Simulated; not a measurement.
# Rh4Pr2, PBE0: a self-consistent calculation at fixed positions

Program: an electronic-structure code (development build), plane waves with its own PAW datasets. The cell matches entry 1538206 of the Crystallography Open Database, at 0.995 times its volume per atom.

## Input

Lengths are in Å, energies in eV and positions fractional. Keys for the starting density, mixing and convergence are left out.

```yaml
crystal:
  lattice:
    - [0.0, 3.785149, 3.785149]
    - [3.785149, 0.0, 3.785149]
    - [3.785149, 3.785149, 0.0]
  atoms:
    - { symbol: Rh, position: [0.625, 0.625, 0.625] }
    - { symbol: Rh, position: [0.125, 0.625, 0.625] }
    - { symbol: Rh, position: [0.625, 0.625, 0.125] }
    - { symbol: Rh, position: [0.625, 0.125, 0.625] }
    - { symbol: Pr, position: [0.0, 0.0, 0.0] }
    - { symbol: Pr, position: [0.25, 0.25, 0.25] }
kpoints:
  mp_grid: { grid: [3, 3, 3], shift: [0, 0, 0] }
magnetization:
  spin_polarized: false
scf:
  occupations: { method: fermi_dirac }
hamiltonian:
  pseudopotentials: { kind: paw }
  xc: pbe0
basis:
  ecutwfc: 420
```

## Result

The hybrid ran on the mesh above. Its free energy and density were then corrected to a 4×4×4 mesh, by adding the change that a PBE run showed between the two meshes.

- Free energy: -39490.8997 eV per cell, -6581.8166 eV per atom (its zero depends on the PAW datasets)
- Valence electrons: 94
- k-points at the start of the run: 4
- Spin: not polarised

Electrons near each atom are the smooth valence density's integral over a sphere (radii in Å: Rh 1.40, Pr 1.40). The spheres may overlap, only waves up to 11 Å⁻¹ are summed, and the values aren't ionic charges.

| Atom | Electrons |
|---|---|
| Rh 1 | 16.44 |
| Rh 2 | 16.44 |
| Rh 3 | 16.44 |
| Rh 4 | 16.44 |
| Pr 5 | 10.49 |
| Pr 6 | 10.49 |

Long-wave Fourier components of the smooth valence density, as its integral over the cell times exp(-iG·r), in electrons:

| h k l | d, Å | Re | Im |
|---|---|---|---|
| 0 0 1 | 4.371 | -10.8 | 10.8 |
| 0 1 0 | 4.371 | -10.8 | 10.8 |
| 1 0 0 | 4.371 | -10.8 | 10.8 |
| 1 1 1 | 4.371 | -10.8 | -10.8 |
| 0 1 -1 | 2.676 | 9.18 | 0.00 |
| 1 0 -1 | 2.676 | 9.18 | 0.00 |
| 1 1 2 | 2.676 | 9.18 | 0.00 |
| 1 2 1 | 2.676 | 9.18 | 0.00 |
| 1 -1 0 | 2.676 | 9.18 | 0.00 |
| 2 1 1 | 2.676 | 9.18 | 0.00 |
| 0 1 2 | 2.283 | 14.8 | 14.8 |
| 0 2 1 | 2.283 | 14.8 | 14.8 |
| 1 0 2 | 2.283 | 14.8 | 14.8 |
| 1 1 -1 | 2.283 | 14.8 | -14.8 |

This state isn't known to be the ground state.
